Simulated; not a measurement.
# La2Cu2Si2, PBE: a self-consistent calculation at fixed positions

Program: an electronic-structure code (development build), plane waves with its own PAW datasets. The cell is disordered. It was generated, and needn't be a real material.

## Input

Lengths are in Å, energies in eV and positions fractional. Keys for the starting density, mixing and convergence are left out.

```yaml
crystal:
  lattice:
    - [5.478159, -0.123511, -0.209075]
    - [0.777399, 5.289268, -0.216133]
    - [0.927321, 0.256518, 4.888369]
  atoms:
    - { symbol: La, position: [0.911104, 0.837983, 0.973436] }
    - { symbol: La, position: [0.417407, 0.546314, 0.528957] }
    - { symbol: Cu, position: [0.921902, 0.344405, 0.686223] }
    - { symbol: Cu, position: [0.270229, 0.072983, 0.283935] }
    - { symbol: Si, position: [0.652444, 0.011727, 0.506093] }
    - { symbol: Si, position: [0.880449, 0.334774, 0.20051] }
kpoints:
  mp_grid: { grid: [4, 4, 4], shift: [0.0, 0.0, 0.5] }
magnetization:
  spin_polarized: false
scf:
  occupations: { method: fermi_dirac }
  lower_state_search: "off"
hamiltonian:
  pseudopotentials: { kind: paw }
  xc: pbe
basis:
  ecutwfc: 420
```

## Result

- Free energy: -27022.5705 eV per cell, -4503.7617 eV per atom (its zero depends on the PAW datasets)
- Energy extrapolated to zero smearing: -27022.5097 eV per cell
- Valence electrons: 68
- k-points at the start of the run: 32
- Spin: not polarised

Electrons near each atom are the smooth valence density's integral over a sphere (radii in Å: La 1.40, Cu 1.40, Si 1.40). The spheres may overlap, only waves up to 11 Å⁻¹ are summed, and the values aren't ionic charges.

| Atom | Electrons |
|---|---|
| La 1 | 8.32 |
| La 2 | 8.28 |
| Cu 3 | 18.54 |
| Cu 4 | 18.41 |
| Si 5 | 3.35 |
| Si 6 | 3.44 |

Long-wave Fourier components of the smooth valence density, as the integral over the cell of the density times exp(-iG·r), in electrons:

| h k l | d, Å | Re | Im |
|---|---|---|---|
| 1 0 0 | 5.384 | 13.3 | -4.50 |
| 0 1 0 | 5.308 | 3.94 | -15.9 |
| 0 0 1 | 4.927 | -12.0 | -0.86 |
| 1 1 0 | 4.030 | -5.61 | -22.6 |
| 1 0 1 | 3.927 | -15.1 | 18.7 |
| 0 1 1 | 3.648 | 9.16 | -12.3 |
| 0 1 -1 | 3.575 | 3.24 | 30.3 |
| 1 -1 0 | 3.571 | -3.06 | -4.37 |
| 1 0 -1 | 3.399 | 25.1 | -8.82 |
| 1 1 1 | 3.326 | -2.09 | 17.7 |
| 1 -1 1 | 3.011 | -14.5 | -19.5 |
| 1 1 -1 | 2.947 | -0.42 | 3.08 |
| 1 -1 -1 | 2.785 | 23.9 | 9.94 |
| 2 0 0 | 2.692 | -2.80 | 20.7 |

This state isn't known to be the ground state.
